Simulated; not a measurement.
# Pb4O4H4I4, r2SCAN: a self-consistent calculation at fixed positions

Program: an electronic-structure code (development build), plane waves with its own PAW datasets. The cell matches entry 9017629 of the Crystallography Open Database, at 1.031 times its volume per atom.

## Input

Lengths are in Å, energies in eV and positions fractional. Keys for the starting density, mixing and convergence are left out.

```yaml
crystal:
  lattice:
    - [7.905351, 0.0, 0.0]
    - [0.0, 4.254264, 0.0]
    - [0.0, 0.0, 10.580747]
  atoms:
    - { symbol: Pb, position: [0.8194, 0.25, 0.58142] }
    - { symbol: Pb, position: [0.6806, 0.75, 0.08142] }
    - { symbol: Pb, position: [0.3194, 0.25, 0.91858] }
    - { symbol: Pb, position: [0.1806, 0.75, 0.41858] }
    - { symbol: O, position: [0.881, 0.75, 0.473] }
    - { symbol: O, position: [0.619, 0.25, 0.973] }
    - { symbol: O, position: [0.381, 0.75, 0.027] }
    - { symbol: O, position: [0.119, 0.25, 0.527] }
    - { symbol: H, position: [0.76, 0.75, 0.41] }
    - { symbol: H, position: [0.74, 0.25, 0.91] }
    - { symbol: H, position: [0.26, 0.75, 0.09] }
    - { symbol: H, position: [0.24, 0.25, 0.59] }
    - { symbol: I, position: [0.5471, 0.25, 0.3206] }
    - { symbol: I, position: [0.9529, 0.75, 0.8206] }
    - { symbol: I, position: [0.0471, 0.25, 0.1794] }
    - { symbol: I, position: [0.4529, 0.75, 0.6794] }
kpoints:
  mp_grid: { grid: [3, 4, 2], shift: [0.0, 0.0, 0.0] }
magnetization:
  spin_polarized: false
scf:
  occupations: { method: gaussian, width: 0.253 }
  lower_state_search: "off"
hamiltonian:
  pseudopotentials: { kind: paw }
  xc: r2scan
basis:
  ecutwfc: 500
```

## Result

- Free energy: -80137.3424 eV per cell, -5008.5839 eV per atom (its zero depends on the PAW datasets)
- Energy extrapolated to zero smearing: -80137.3424 eV per cell
- Valence electrons: 152
- k-points at the start of the run: 12
- Spin: not polarised

Electrons near each atom are the smooth valence density's integral over a sphere (radii in Å: Pb 1.40, O 0.95, H 0.66, I 1.40). The spheres may overlap, only waves up to 11 Å⁻¹ are summed, and the values aren't ionic charges.

| Atom | Electrons |
|---|---|
| Pb 1 | 11.78 |
| Pb 2 | 11.78 |
| Pb 3 | 11.78 |
| Pb 4 | 11.78 |
| O 5 | 5.67 |
| O 6 | 5.67 |
| O 7 | 5.67 |
| O 8 | 5.67 |
| H 9 | 0.67 |
| H 10 | 0.67 |
| H 11 | 0.67 |
| H 12 | 0.67 |
| I 13 | 15.10 |
| I 14 | 15.10 |
| I 15 | 15.10 |
| I 16 | 15.10 |

Long-wave Fourier components of the smooth valence density, as its integral over the cell times exp(-iG·r), in electrons:

| h k l | d, Å | Re | Im |
|---|---|---|---|
| 1 0 1 | 6.333 | -9.31 | 0.00 |
| 1 0 -1 | 6.333 | -9.31 | 0.00 |
| 0 0 2 | 5.290 | 9.15 | 0.00 |
| 1 0 2 | 4.397 | 11.8 | 0.00 |
| 1 0 -2 | 4.397 | -11.8 | 0.00 |
| 2 0 0 | 3.953 | 16.0 | 0.00 |
| 0 1 1 | 3.947 | -21.6 | 0.00 |
| 0 1 -1 | 3.947 | 21.6 | 0.00 |
| 2 0 1 | 3.703 | -33.7 | 0.00 |
| 2 0 -1 | 3.703 | 33.7 | 0.00 |
| 1 1 1 | 3.531 | -17.8 | 0.00 |
| 1 1 -1 | 3.531 | -17.8 | 0.00 |
| 1 -1 1 | 3.531 | 17.8 | 0.00 |
| 1 -1 -1 | 3.531 | 17.8 | 0.00 |

This state isn't known to be the ground state.
